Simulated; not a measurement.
# Se4Tb2Rb2, PBE: a self-consistent calculation at fixed positions

Program: an electronic-structure code (development build), plane waves with its own PAW datasets. The cell is strained, with displaced atoms. It was generated, and needn't be a real material.

## Input

Lengths are in Å, energies in eV and positions fractional. Keys for the starting density, mixing and convergence are left out.

```yaml
crystal:
  lattice:
    - [6.286246, 3.681561, -0.007105]
    - [-2.086706, 3.666476, -0.007898]
    - [2.096155, 1.210591, 7.706628]
  atoms:
    - { symbol: Se, position: [0.265701, 0.519275, 0.699219] }
    - { symbol: Se, position: [0.771245, 0.993327, 0.6939] }
    - { symbol: Se, position: [0.235102, 0.992982, 0.296231] }
    - { symbol: Se, position: [0.739211, 0.495832, 0.302955] }
    - { symbol: Tb, position: [0.007988, 0.494265, 0.500632], spin: 6.0 }
    - { symbol: Tb, position: [0.499775, 0.016358, 0.502577], spin: -6.0 }
    - { symbol: Rb, position: [0.99068, 0.995587, 0.010684] }
    - { symbol: Rb, position: [0.500819, 0.51038, 0.004725] }
kpoints:
  mp_grid: { grid: [3, 4, 3], shift: [0.0, 0.0, 0.5] }
magnetization:
  spin_polarized: true
scf:
  occupations: { method: fermi_dirac }
hamiltonian:
  pseudopotentials: { kind: paw }
  xc: pbe
basis:
  ecutwfc: 420
```

## Result

- Free energy: -48312.1746 eV per cell, -6039.0218 eV per atom (its zero depends on the PAW datasets)
- Energy extrapolated to zero smearing: -48312.0707 eV per cell
- Valence electrons: 120
- k-points at the start of the run: 19
- Spin: collinear
- Total spin moment of the cell: about 0.0 μB

Electrons near each atom are the smooth valence density's integral over a sphere (radii in Å: Se 1.40, Tb 1.40, Rb 1.40). The spheres may overlap, only waves up to 11 Å⁻¹ are summed, and the values aren't ionic charges. The spin moments are the program's own, from other spheres that don't overlap.

| Atom | Electrons | Spin moment, μB |
|---|---|---|
| Se 1 | 15.13 | 0.00 |
| Se 2 | 15.13 | 0.01 |
| Se 3 | 15.13 | 0.01 |
| Se 4 | 15.13 | -0.01 |
| Tb 5 | 16.70 | 5.85 |
| Tb 6 | 16.68 | -5.84 |
| Rb 7 | 7.48 | 0.00 |
| Rb 8 | 7.48 | 0.00 |

Long-wave Fourier components of the smooth valence density, as its integral over the cell times exp(-iG·r), in electrons:

| h k l | d, Å | Re | Im |
|---|---|---|---|
| 0 0 1 | 7.709 | -38.1 | -0.64 |
| 1 0 0 | 6.952 | 0.86 | -0.41 |
| 1 0 1 | 6.158 | -0.21 | -0.12 |
| 1 0 -1 | 4.533 | -0.35 | 0.52 |
| 0 1 0 | 4.218 | 0.02 | 0.94 |
| 1 0 2 | 3.901 | -0.88 | 0.50 |
| 0 0 2 | 3.854 | -2.41 | -2.57 |
| 0 1 -1 | 3.706 | 1.80 | 1.87 |
| 0 1 1 | 3.695 | -1.50 | 1.37 |
| 1 1 0 | 3.627 | -9.10 | 1.41 |
| 2 0 1 | 3.597 | -9.47 | 1.42 |
| 1 -1 0 | 3.586 | -12.6 | 0.06 |
| 1 1 1 | 3.494 | -11.7 | -1.76 |
| 2 0 0 | 3.476 | -11.6 | 0.94 |

This state isn't known to be the ground state. An open f shell has many self-consistent states, and a run often ends in a higher one.
